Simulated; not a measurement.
# Mg4Sn4Sr4, r2SCAN with spin-orbit coupling: a self-consistent calculation at fixed positions

Program: an electronic-structure code (development build), plane waves with its own PAW datasets. The cell is strained, with displaced atoms. It was generated, and needn't be a real material.

## Input

Lengths are in Å, energies in eV and positions fractional. Keys for the starting density, mixing and convergence are left out.

```yaml
crystal:
  lattice:
    - [7.978227, 0.004192, -0.022034]
    - [0.002521, 4.845958, -0.041655]
    - [-0.02357, -0.074081, 8.496842]
  atoms:
    - { symbol: Mg, position: [0.641158, 0.304796, 0.069113] }
    - { symbol: Mg, position: [0.874612, 0.789705, 0.562284] }
    - { symbol: Mg, position: [0.110709, 0.283255, 0.424388] }
    - { symbol: Mg, position: [0.358585, 0.648836, 0.928387] }
    - { symbol: Sn, position: [0.256254, 0.247282, 0.098715] }
    - { symbol: Sn, position: [0.22542, 0.754215, 0.611379] }
    - { symbol: Sn, position: [0.807737, 0.275241, 0.392312] }
    - { symbol: Sn, position: [0.696234, 0.726755, 0.895279] }
    - { symbol: Sr, position: [0.53816, 0.231979, 0.691808] }
    - { symbol: Sr, position: [0.982343, 0.744653, 0.235713] }
    - { symbol: Sr, position: [0.997883, 0.205024, 0.818678] }
    - { symbol: Sr, position: [0.512788, 0.750131, 0.319986] }
kpoints:
  mp_grid: { grid: [3, 4, 2], shift: [0.0, 0.0, 0.0] }
magnetization:
  noncollinear: true
  spin_orbit: true
scf:
  occupations: { method: fermi_dirac }
hamiltonian:
  pseudopotentials: { kind: paw_fr }
  xc: r2scan
basis:
  ecutwfc: 500
```

## Result

- Free energy: -46026.9030 eV per cell, -3835.5753 eV per atom (its zero depends on the PAW datasets)
- Energy extrapolated to zero smearing: -46026.8792 eV per cell
- Valence electrons: 136
- k-points at the start of the run: 14
- Spin: spinor wavefunctions, with every site's spin moment under 0.01 μB

Electrons near each atom are the smooth valence density's integral over a sphere (radii in Å: Mg 1.40, Sn 1.40, Sr 1.40). The spheres may overlap, only waves up to 11 Å⁻¹ are summed, and the values aren't ionic charges.

| Atom | Electrons |
|---|---|
| Mg 1 | 8.99 |
| Mg 2 | 9.02 |
| Mg 3 | 9.13 |
| Mg 4 | 9.03 |
| Sn 5 | 12.43 |
| Sn 6 | 12.40 |
| Sn 7 | 12.61 |
| Sn 8 | 12.49 |
| Sr 9 | 8.07 |
| Sr 10 | 8.14 |
| Sr 11 | 8.06 |
| Sr 12 | 8.03 |

Long-wave Fourier components of the smooth valence density, as the integral over the cell of the density times exp(-iG·r), in electrons:

| h k l | d, Å | Re | Im |
|---|---|---|---|
| 0 0 1 | 8.496 | -1.66 | -0.47 |
| 1 0 0 | 7.978 | 4.00 | 2.95 |
| 1 0 -1 | 5.832 | -21.5 | 3.15 |
| 1 0 1 | 5.800 | -19.0 | -7.11 |
| 0 1 0 | 4.845 | -7.99 | -0.88 |
| 0 0 2 | 4.248 | 11.5 | 5.62 |
| 0 1 -1 | 4.241 | 8.15 | -7.29 |
| 0 1 1 | 4.178 | -21.5 | -0.68 |
| 1 1 0 | 4.143 | 6.10 | -4.02 |
| 1 -1 0 | 4.140 | 5.19 | 5.66 |
| 2 0 0 | 3.989 | -13.8 | -4.07 |
| 1 0 -2 | 3.758 | 18.6 | -4.11 |
| 1 1 -1 | 3.750 | -1.34 | -8.22 |
| 1 0 2 | 3.741 | -19.2 | 1.38 |

This state isn't known to be the ground state.
